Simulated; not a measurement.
# K2Si4, a composed functional: a self-consistent calculation at fixed positions

Program: an electronic-structure code (development build), plane waves with its own PAW datasets. The cell is a known structure type with other elements put in, then strained and with its atoms displaced. It was generated, and needn't be a real material.

## Input

Lengths are in Å, energies in eV and positions fractional. Keys for the starting density, mixing and convergence are left out.

```yaml
crystal:
  lattice:
    - [-0.158149, 4.325584, 0.016497]
    - [4.335183, -0.158149, -0.013864]
    - [2.112515, 2.055161, -7.310858]
  atoms:
    - { symbol: K, position: [0.014706, 0.018683, 0.993135] }
    - { symbol: K, position: [0.739933, 0.243461, 0.505355] }
    - { symbol: Si, position: [0.415136, 0.421935, 0.168817] }
    - { symbol: Si, position: [0.176263, 0.678526, 0.659194] }
    - { symbol: Si, position: [0.347388, 0.844458, 0.326482] }
    - { symbol: Si, position: [0.551545, 0.583022, 0.843143] }
kpoints:
  mp_grid: { grid: [4, 4, 3], shift: [0.0, 0.5, 0.0] }
magnetization:
  spin_polarized: false
scf:
  occupations: { method: fermi_dirac }
  lower_state_search: "off"
hamiltonian:
  pseudopotentials: { kind: paw }
  xc: { exchange: { b88: 0.29, pbe: 0.71 }, correlation: pbesol }
basis:
  ecutwfc: 420
```

## Result

- Free energy: -5638.2637 eV per cell, -939.7106 eV per atom (its zero depends on the PAW datasets)
- Energy extrapolated to zero smearing: -5638.2063 eV per cell
- Valence electrons: 34
- k-points at the start of the run: 24
- Spin: not polarised

Electrons near each atom are the smooth valence density's integral over a sphere (radii in Å: K 1.40, Si 1.40). The spheres may overlap, only waves up to 11 Å⁻¹ are summed, and the values aren't ionic charges.

| Atom | Electrons |
|---|---|
| K 1 | 7.96 |
| K 2 | 7.95 |
| Si 3 | 3.29 |
| Si 4 | 3.23 |
| Si 5 | 3.27 |
| Si 6 | 3.26 |

Long-wave Fourier components of the smooth valence density, as its integral over the cell times exp(-iG·r), in electrons:

| h k l | d, Å | Re | Im |
|---|---|---|---|
| 0 0 1 | 7.312 | 0.12 | 0.36 |
| 0 1 1 | 4.156 | 2.67 | 2.56 |
| 1 0 0 | 4.149 | 2.02 | 1.92 |
| 0 1 0 | 4.142 | 3.29 | -3.54 |
| 1 0 1 | 4.132 | 3.36 | -3.42 |
| 0 0 2 | 3.656 | 8.46 | 0.08 |
| 0 1 2 | 3.246 | 5.09 | -5.47 |
| 1 0 -1 | 3.244 | 5.46 | -6.09 |
| 0 1 -1 | 3.226 | 4.69 | 4.40 |
| 1 0 2 | 3.220 | 5.43 | 5.22 |
| 1 -1 0 | 3.174 | -0.02 | 0.32 |
| 1 1 1 | 2.950 | -0.05 | -0.84 |
| 1 -1 -1 | 2.922 | 12.0 | 0.32 |
| 1 -1 1 | 2.901 | 11.7 | 0.39 |

This state isn't known to be the ground state.
